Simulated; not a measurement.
# Ce2Zn2Cs2Se6, PBEsol: a self-consistent calculation at fixed positions

Program: an electronic-structure code (development build), plane waves with its own PAW datasets. The cell is a known structure type with other elements put in, at an estimated volume. It was generated, and needn't be a real material.

## Input

Lengths are in Å, energies in eV and positions fractional. Keys for the starting density, mixing and convergence are left out.

```yaml
crystal:
  lattice:
    - [4.345934, 0.0, 0.0]
    - [2.172967, -7.802735, 0.0]
    - [0.0, 0.0, -11.313313]
  atoms:
    - { symbol: Ce, position: [0.0, 0.0, 0.0] }
    - { symbol: Ce, position: [0.0, 0.0, 0.5] }
    - { symbol: Zn, position: [0.45987, 0.08026, 0.75] }
    - { symbol: Zn, position: [0.54013, 0.91974, 0.25] }
    - { symbol: Cs, position: [0.74216, 0.51568, 0.75] }
    - { symbol: Cs, position: [0.25784, 0.48432, 0.25] }
    - { symbol: Se, position: [0.06045, 0.8791, 0.75] }
    - { symbol: Se, position: [0.93955, 0.1209, 0.25] }
    - { symbol: Se, position: [0.37639, 0.24722, 0.94648] }
    - { symbol: Se, position: [0.62361, 0.75278, 0.44648] }
    - { symbol: Se, position: [0.62361, 0.75278, 0.05352] }
    - { symbol: Se, position: [0.37639, 0.24722, 0.55352] }
kpoints:
  mp_grid: { grid: [4, 3, 2], shift: [0.0, 0.5, 0.0] }
magnetization:
  spin_polarized: false
scf:
  occupations: { method: methfessel_paxton, width: 0.1889 }
  lower_state_search: "off"
hamiltonian:
  pseudopotentials: { kind: paw }
  xc: pbesol
basis:
  ecutwfc: 420
```

## Result

- Free energy: -63263.2814 eV per cell, -5271.9401 eV per atom (its zero depends on the PAW datasets)
- Energy extrapolated to zero smearing: -63263.2750 eV per cell
- Valence electrons: 162
- k-points at the start of the run: 14
- Spin: not polarised

Electrons near each atom are the smooth valence density's integral over a sphere (radii in Å: Ce 1.40, Zn 1.40, Cs 1.40, Se 1.40). The spheres may overlap, only waves up to 11 Å⁻¹ are summed, and the values aren't ionic charges.

| Atom | Electrons |
|---|---|
| Ce 1 | 9.28 |
| Ce 2 | 9.28 |
| Zn 3 | 11.11 |
| Zn 4 | 11.11 |
| Cs 5 | 6.69 |
| Cs 6 | 6.69 |
| Se 7 | 15.04 |
| Se 8 | 15.04 |
| Se 9 | 15.02 |
| Se 10 | 15.02 |
| Se 11 | 15.02 |
| Se 12 | 15.02 |

Long-wave Fourier components of the smooth valence density, as its integral over the cell times exp(-iG·r), in electrons:

| h k l | d, Å | Re | Im |
|---|---|---|---|
| 0 1 0 | 7.803 | 48.0 | 0.00 |
| 0 1 1 | 6.423 | 8.40 | 0.00 |
| 0 1 -1 | 6.423 | -8.40 | 0.00 |
| 0 1 2 | 4.580 | -10.4 | 0.00 |
| 0 1 -2 | 4.580 | -10.4 | 0.00 |
| 1 0 0 | 4.187 | -18.4 | 0.00 |
| 1 1 0 | 4.187 | -18.4 | 0.00 |
| 1 0 1 | 3.926 | 16.7 | 0.00 |
| 1 0 -1 | 3.926 | -16.7 | 0.00 |
| 1 1 1 | 3.926 | -16.7 | 0.00 |
| 1 1 -1 | 3.926 | 16.7 | 0.00 |
| 0 2 0 | 3.901 | -17.1 | 0.00 |
| 0 2 1 | 3.688 | -6.70 | 0.00 |
| 0 2 -1 | 3.688 | 6.70 | 0.00 |

This state isn't known to be the ground state.
